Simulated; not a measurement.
# Na5As2S6, PBE: a self-consistent calculation at fixed positions

Program: an electronic-structure code (development build), plane waves with its own PAW datasets. The cell is a crystal's, with a point defect. It was generated, and needn't be a real material.

## Input

Lengths are in Å, energies in eV and positions fractional. Keys for the starting density, mixing and convergence are left out.

```yaml
crystal:
  lattice:
    - [5.347694, 3.015785, 2.934881]
    - [-5.372094, 3.126661, 2.861505]
    - [0.083821, -6.142581, 2.898327]
  atoms:
    - { symbol: Na, position: [0.457401, 0.265085, 0.921149] }
    - { symbol: Na, position: [0.931031, 0.472452, 0.269216] }
    - { symbol: Na, position: [0.262373, 0.923078, 0.46609] }
    - { symbol: Na, position: [0.765491, 0.961176, 0.420362] }
    - { symbol: Na, position: [0.962904, 0.419615, 0.765148] }
    - { symbol: As, position: [0.000771, 0.001222, 0.993347] }
    - { symbol: As, position: [0.490155, 0.496045, 0.496806] }
    - { symbol: S, position: [0.590512, 0.254549, 0.276519] }
    - { symbol: S, position: [0.279378, 0.590541, 0.256816] }
    - { symbol: S, position: [0.259933, 0.282035, 0.591195] }
    - { symbol: S, position: [0.790366, 0.75512, 0.083911] }
    - { symbol: S, position: [0.756579, 0.087868, 0.776166] }
    - { symbol: S, position: [0.087844, 0.784683, 0.753834] }
kpoints:
  mp_grid: { grid: [3, 3, 3], shift: [0.5, 0.0, 0.0] }
magnetization:
  spin_polarized: false
scf:
  occupations: { method: fermi_dirac }
  lower_state_search: "off"
hamiltonian:
  pseudopotentials: { kind: paw }
  xc: pbe
basis:
  ecutwfc: 420
```

## Result

- Free energy: -22563.2512 eV per cell, -1735.6347 eV per atom (its zero depends on the PAW datasets)
- Energy extrapolated to zero smearing: -22563.1420 eV per cell
- Valence electrons: 111
- k-points at the start of the run: 14
- Spin: not polarised

Electrons near each atom are the smooth valence density's integral over a sphere (radii in Å: Na 1.40, As 1.40, S 1.32). The spheres may overlap, only waves up to 11 Å⁻¹ are summed, and the values aren't ionic charges.

| Atom | Electrons |
|---|---|
| Na 1 | 8.50 |
| Na 2 | 8.54 |
| Na 3 | 8.54 |
| Na 4 | 8.52 |
| Na 5 | 8.50 |
| As 6 | 14.21 |
| As 7 | 14.18 |
| S 8 | 5.38 |
| S 9 | 5.39 |
| S 10 | 5.47 |
| S 11 | 5.34 |
| S 12 | 5.41 |
| S 13 | 5.37 |

Long-wave Fourier components of the smooth valence density, as its integral over the cell times exp(-iG·r), in electrons:

| h k l | d, Å | Re | Im |
|---|---|---|---|
| 1 0 0 | 6.351 | 7.88 | 2.23 |
| 0 1 0 | 6.329 | -0.64 | -8.04 |
| 0 0 1 | 6.322 | -8.11 | -1.23 |
| 0 1 -1 | 5.377 | 5.05 | -8.44 |
| 1 -1 0 | 5.359 | 12.8 | -6.38 |
| 1 0 -1 | 5.282 | 15.6 | 2.14 |
| 1 -1 1 | 4.138 | 5.53 | -4.74 |
| 1 1 -1 | 4.071 | -2.37 | 5.49 |
| 1 -1 -1 | 4.040 | 2.89 | -7.94 |
| 1 0 1 | 3.960 | 22.8 | 10.5 |
| 1 1 0 | 3.932 | 14.2 | 13.3 |
| 0 1 1 | 3.911 | 19.2 | -1.39 |
| 0 2 -1 | 3.260 | -12.2 | 0.45 |
| 0 1 -2 | 3.257 | 15.6 | -2.12 |

This state isn't known to be the ground state.
